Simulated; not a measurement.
# In4O8Cd2Zn, a composed functional: a self-consistent calculation at fixed positions

Program: an electronic-structure code (development build), plane waves with its own PAW datasets. The cell is a crystal's, with a point defect. It was generated, and needn't be a real material.

## Input

Lengths are in Å, energies in eV and positions fractional. Keys for the starting density, mixing and convergence are left out.

```yaml
crystal:
  lattice:
    - [0.065731, 4.646858, 4.643823]
    - [4.657652, 0.078772, 4.630782]
    - [4.745644, 4.721809, -0.00922]
  atoms:
    - { symbol: In, position: [0.624744, 0.626632, 0.612675] }
    - { symbol: In, position: [0.119615, 0.639296, 0.607529] }
    - { symbol: In, position: [0.628565, 0.628957, 0.109395] }
    - { symbol: In, position: [0.635273, 0.131285, 0.625646] }
    - { symbol: O, position: [0.8636, 0.85348, 0.860929] }
    - { symbol: O, position: [0.843557, 0.388053, 0.390856] }
    - { symbol: O, position: [0.855393, 0.860946, 0.414529] }
    - { symbol: O, position: [0.361184, 0.862343, 0.387589] }
    - { symbol: O, position: [0.411865, 0.875894, 0.856996] }
    - { symbol: O, position: [0.372163, 0.386234, 0.384106] }
    - { symbol: O, position: [0.855727, 0.424985, 0.866492] }
    - { symbol: O, position: [0.378004, 0.399791, 0.852557] }
    - { symbol: Cd, position: [0.996369, 0.997139, 0.007181] }
    - { symbol: Cd, position: [0.250401, 0.228403, 0.261278] }
    - { symbol: Zn, position: [0.613528, 0.095474, 0.308735] }
kpoints:
  mp_grid: { grid: [4, 4, 4], shift: [0.0, 0.0, 0.5] }
magnetization:
  spin_polarized: false
scf:
  occupations: { method: fermi_dirac }
  lower_state_search: "off"
hamiltonian:
  pseudopotentials: { kind: paw }
  xc: { exchange: r2scan, correlation: pbesol }
basis:
  ecutwfc: 500
```

## Result

- Free energy: -46924.2948 eV per cell, -3128.2863 eV per atom (its zero depends on the PAW datasets)
- Energy extrapolated to zero smearing: -46924.2825 eV per cell
- Valence electrons: 152
- k-points at the start of the run: 32
- Spin: not polarised

Electrons near each atom are the smooth valence density's integral over a sphere (radii in Å: In 1.40, O 0.95, Cd 1.40, Zn 1.40). The spheres may overlap, only waves up to 11 Å⁻¹ are summed, and the values aren't ionic charges.

| Atom | Electrons |
|---|---|
| In 1 | 11.54 |
| In 2 | 11.55 |
| In 3 | 11.52 |
| In 4 | 11.62 |
| O 5 | 5.73 |
| O 6 | 5.72 |
| O 7 | 5.91 |
| O 8 | 5.76 |
| O 9 | 5.69 |
| O 10 | 5.76 |
| O 11 | 5.72 |
| O 12 | 5.66 |
| Cd 13 | 18.81 |
| Cd 14 | 19.17 |
| Zn 15 | 13.00 |

Long-wave Fourier components of the smooth valence density, as its integral over the cell times exp(-iG·r), in electrons:

| h k l | d, Å | Re | Im |
|---|---|---|---|
| 0 0 1 | 5.437 | -6.41 | -9.95 |
| 1 1 1 | 5.423 | 8.29 | -1.30 |
| 1 0 0 | 5.322 | -7.29 | 8.23 |
| 0 1 0 | 5.302 | 10.6 | -3.50 |
| 0 1 1 | 4.667 | -10.2 | -7.38 |
| 1 0 1 | 4.643 | 5.12 | 5.59 |
| 1 1 0 | 4.642 | -3.23 | 8.23 |
| 1 1 2 | 3.347 | 25.4 | -11.7 |
| 1 0 -1 | 3.299 | 26.2 | -5.23 |
| 2 1 1 | 3.284 | 22.9 | 5.42 |
| 1 2 1 | 3.283 | 35.9 | -3.59 |
| 0 1 -1 | 3.281 | 30.9 | 11.8 |
| 1 -1 0 | 3.239 | 20.0 | -2.89 |
| 0 1 2 | 2.841 | 17.0 | 30.3 |

This state isn't known to be the ground state.
